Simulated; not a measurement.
# S4Sr4O2, a composed functional: a self-consistent calculation at fixed positions

Program: an electronic-structure code (development build), plane waves with its own PAW datasets. The cell is a known structure type with other elements put in, at an estimated volume. It was generated, and needn't be a real material.

## Input

Lengths are in Å, energies in eV and positions fractional. Keys for the starting density, mixing and convergence are left out.

```yaml
crystal:
  lattice:
    - [0.0, 0.0, 5.763791]
    - [6.598343, 0.0, 0.0]
    - [3.299171, 5.766195, -2.881896]
  atoms:
    - { symbol: S, position: [0.84922, 0.29914, 0.69844] }
    - { symbol: S, position: [0.15078, 0.70086, 0.30156] }
    - { symbol: S, position: [0.65078, 0.99758, 0.30156] }
    - { symbol: S, position: [0.34922, 0.00242, 0.69844] }
    - { symbol: Sr, position: [0.59013, 0.58214, 0.18026] }
    - { symbol: Sr, position: [0.40987, 0.41786, 0.81974] }
    - { symbol: Sr, position: [0.90987, 0.7624, 0.81974] }
    - { symbol: Sr, position: [0.09013, 0.2376, 0.18026] }
    - { symbol: O, position: [0.25, 0.5, 0.0] }
    - { symbol: O, position: [0.75, 0.5, 0.0] }
kpoints:
  mp_grid: { grid: [2, 2, 2], shift: [0, 0, 0] }
magnetization:
  spin_polarized: false
scf:
  occupations: { method: fermi_dirac }
hamiltonian:
  pseudopotentials: { kind: paw }
  xc:
    exchange: pbe
    correlation: pbe
    exx: { coeff: 0.41, omega: 0.198 }
basis:
  ecutwfc: 420
```

## Result

The hybrid ran on the mesh above. Its free energy and density were then corrected to a 4×3×3 mesh, by adding the change that a PBE run showed between the two meshes.

- Free energy: -18945.0500 eV per cell, -1894.5050 eV per atom (its zero depends on the PAW datasets)
- Valence electrons: 76
- k-points at the start of the run: 5
- Spin: not polarised

Electrons near each atom are the smooth valence density's integral over a sphere (radii in Å: S 1.32, Sr 1.40, O 0.95). The spheres may overlap, only waves up to 11 Å⁻¹ are summed, and the values aren't ionic charges.

| Atom | Electrons |
|---|---|
| S 1 | 5.08 |
| S 2 | 5.08 |
| S 3 | 5.08 |
| S 4 | 5.08 |
| Sr 5 | 8.41 |
| Sr 6 | 8.41 |
| Sr 7 | 8.41 |
| Sr 8 | 8.41 |
| O 9 | 5.94 |
| O 10 | 5.94 |

Long-wave Fourier components of the smooth valence density, as its integral over the cell times exp(-iG·r), in electrons:

| h k l | d, Å | Re | Im |
|---|---|---|---|
| 0 0 1 | 5.766 | 18.5 | 0.00 |
| 0 1 0 | 5.727 | -17.0 | 0.00 |
| 0 1 1 | 5.727 | -17.0 | 0.00 |
| 1 1 -1 | 3.468 | 7.69 | 0.00 |
| 1 -1 -2 | 3.468 | -7.69 | 0.00 |
| 1 1 1 | 3.468 | -7.68 | 0.00 |
| 1 -1 0 | 3.468 | 7.68 | 0.00 |
| 0 1 2 | 3.322 | -15.6 | 0.00 |
| 0 1 -1 | 3.322 | -15.6 | 0.00 |
| 0 2 1 | 3.299 | -5.24 | 0.00 |
| 0 0 2 | 2.883 | -9.59 | 0.00 |
| 2 0 -1 | 2.882 | 19.2 | 0.00 |
| 0 2 0 | 2.864 | 5.76 | 0.00 |
| 0 2 2 | 2.864 | 5.76 | 0.00 |

This state isn't known to be the ground state.
